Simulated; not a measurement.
# GdN, ωPBEh: a self-consistent calculation at fixed positions

Program: an electronic-structure code (development build), plane waves with its own PAW datasets. The cell matches entry 9008638 of the Crystallography Open Database, at 1.020 times its volume per atom.

## Input

Lengths are in Å, energies in eV and positions fractional. Keys for the starting density, mixing and convergence are left out.

```yaml
crystal:
  lattice:
    - [0.0, 2.516367, 2.516367]
    - [2.516367, 0.0, 2.516367]
    - [2.516367, 2.516367, 0.0]
  atoms:
    - { symbol: Gd, position: [0.0, 0.0, 0.0], spin: 7.0 }
    - { symbol: "N", position: [0.5, 0.5, 0.5], spin: 0.0 }
kpoints:
  mp_grid: { grid: [4, 4, 4], shift: [0, 0, 0] }
magnetization:
  spin_polarized: true
scf:
  occupations: { method: cold, width: 0.021 }
hamiltonian:
  pseudopotentials: { kind: paw }
  xc: wpbeh
basis:
  ecutwfc: 420
```

## Result

The hybrid ran on the mesh above. Its free energy and density were then corrected to a 6×6×6 mesh, by adding the change that a PBE run showed between the two meshes.

- Free energy: -9715.4484 eV per cell, -4857.7242 eV per atom (its zero depends on the PAW datasets)
- Valence electrons: 23
- k-points at the start of the run: 8
- Spin: collinear
- Total spin moment of the cell: about 7.0 μB

Electrons near each atom are the smooth valence density's integral over a sphere (radii in Å: Gd 1.40, N 1.02). The spheres may overlap, only waves up to 11 Å⁻¹ are summed, and the values aren't ionic charges. The spin moments are the program's own, from other spheres that don't overlap.

| Atom | Electrons | Spin moment, μB |
|---|---|---|
| Gd 1 | 15.73 | 6.96 |
| N 2 | 4.82 | -0.17 |

Long-wave Fourier components of the smooth valence density, as its integral over the cell times exp(-iG·r), in electrons:

| h k l | d, Å | Re | Im |
|---|---|---|---|
| 0 0 1 | 2.906 | 6.68 | 0.00 |
| 0 1 0 | 2.906 | 6.68 | 0.00 |
| 1 0 0 | 2.906 | 6.68 | 0.00 |
| 1 1 1 | 2.906 | 6.68 | 0.00 |
| 0 1 1 | 2.516 | 11.8 | 0.00 |
| 1 0 1 | 2.516 | 11.8 | 0.00 |
| 1 1 0 | 2.516 | 11.8 | 0.00 |
| 0 1 -1 | 1.779 | 6.84 | 0.00 |
| 1 0 -1 | 1.779 | 6.84 | 0.00 |
| 1 1 2 | 1.779 | 6.84 | 0.00 |
| 1 -1 0 | 1.779 | 6.84 | 0.00 |
| 1 2 1 | 1.779 | 6.84 | 0.00 |
| 2 1 1 | 1.779 | 6.84 | 0.00 |
| 0 1 2 | 1.517 | 2.74 | 0.00 |

This state isn't known to be the ground state.
